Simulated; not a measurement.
# Fe4As4O12, PBE +U: a self-consistent calculation at fixed positions

Program: an electronic-structure code (development build), plane waves with its own PAW datasets. The cell is a known structure type with other elements put in, at an estimated volume. It was generated, and needn't be a real material.

## Input

Lengths are in Å, energies in eV and positions fractional. Keys for the starting density, mixing and convergence are left out.

```yaml
crystal:
  lattice:
    - [0.0, 5.70246317, 5.02752605]
    - [-2.46924253, 4.27685009, 0.0]
    - [4.93848506, 2.85123702, -5.02752605]
  atoms:
    - { symbol: Fe, position: [0.0, 0.0, 0.0], spin: 4.0 }
    - { symbol: Fe, position: [0.5, 0.0, 0.5], spin: -4.0 }
    - { symbol: Fe, position: [0.0, 0.0, 0.5], spin: 4.0 }
    - { symbol: Fe, position: [0.5, 0.0, 0.0], spin: -4.0 }
    - { symbol: As, position: [0.0, 0.5, 0.25] }
    - { symbol: As, position: [0.5, 0.5, 0.75] }
    - { symbol: As, position: [0.0, 0.5, 0.75] }
    - { symbol: As, position: [0.5, 0.5, 0.25] }
    - { symbol: O, position: [0.13935, 0.2213, 0.38935] }
    - { symbol: O, position: [0.63935, 0.2213, 0.88935] }
    - { symbol: O, position: [0.0, 0.7787, 0.25] }
    - { symbol: O, position: [0.5, 0.7787, 0.75] }
    - { symbol: O, position: [0.36065, 0.5, 0.61065] }
    - { symbol: O, position: [0.86065, 0.5, 0.11065] }
    - { symbol: O, position: [0.36065, 0.7787, 0.11065] }
    - { symbol: O, position: [0.86065, 0.7787, 0.61065] }
    - { symbol: O, position: [0.0, 0.2213, 0.75] }
    - { symbol: O, position: [0.5, 0.2213, 0.25] }
    - { symbol: O, position: [0.13935, 0.5, 0.88935] }
    - { symbol: O, position: [0.63935, 0.5, 0.38935] }
kpoints:
  mp_grid: { grid: [3, 5, 3], shift: [0.5, 0.0, 0.5] }
magnetization:
  spin_polarized: true
scf:
  occupations: { method: fermi_dirac }
hamiltonian:
  pseudopotentials: { kind: paw }
  xc: pbe
  hubbard:
    projectors: all-electron-ortho-atomic
    sites: [{ species: Fe, l: d, u_eff: 2.06 }]
basis:
  ecutwfc: 420
```

## Result

- Free energy: -44095.6150 eV per cell, -2204.7807 eV per atom (its zero depends on the PAW datasets)
- Energy extrapolated to zero smearing: -44095.5415 eV per cell
- Valence electrons: 196
- k-points at the start of the run: 23
- Spin: collinear
- Total spin moment of the cell: about 0.0 μB

Electrons near each atom are the smooth valence density's integral over a sphere (radii in Å: Fe 1.40, As 1.40, O 0.95). The spheres may overlap, only waves up to 11 Å⁻¹ are summed, and the values aren't ionic charges. The spin moments are the program's own, from other spheres that don't overlap.

| Atom | Electrons | Spin moment, μB |
|---|---|---|
| Fe 1 | 15.48 | 2.73 |
| Fe 2 | 15.48 | -2.73 |
| Fe 3 | 15.48 | 2.73 |
| Fe 4 | 15.48 | -2.73 |
| As 5 | 20.88 | 0.00 |
| As 6 | 20.88 | 0.00 |
| As 7 | 20.88 | 0.00 |
| As 8 | 20.88 | 0.00 |
| O 9 | 6.42 | 0.00 |
| O 10 | 6.42 | 0.00 |
| O 11 | 6.42 | 0.02 |
| O 12 | 6.42 | -0.02 |
| O 13 | 6.42 | 0.00 |
| O 14 | 6.42 | 0.00 |
| O 15 | 6.42 | 0.00 |
| O 16 | 6.42 | 0.00 |
| O 17 | 6.42 | 0.02 |
| O 18 | 6.42 | -0.02 |
| O 19 | 6.42 | 0.00 |
| O 20 | 6.42 | 0.00 |

Long-wave Fourier components of the smooth valence density, as its integral over the cell times exp(-iG·r), in electrons:

| h k l | d, Å | Re | Im |
|---|---|---|---|
| 1 1 1 | 4.115 | -0.05 | 0.00 |
| 1 1 -1 | 4.115 | 0.05 | 0.00 |
| 0 0 2 | 3.720 | -6.13 | 0.00 |
| 0 1 0 | 3.720 | -6.09 | 0.00 |
| 2 1 0 | 3.720 | -6.09 | 0.00 |
| 0 1 2 | 2.828 | 93.7 | 0.00 |
| 2 1 -2 | 2.828 | 93.7 | 0.00 |
| 2 0 0 | 2.828 | 94.0 | 0.00 |
| 2 0 -2 | 2.514 | -41.9 | 0.00 |
| 0 1 -2 | 2.469 | 54.9 | 0.00 |
| 2 1 2 | 2.469 | 54.9 | 0.00 |
| 2 2 0 | 2.469 | 55.0 | 0.00 |
| 1 -1 -1 | 2.465 | 0.22 | 0.00 |
| 3 1 -1 | 2.465 | -0.22 | 0.00 |

This state isn't known to be the ground state.
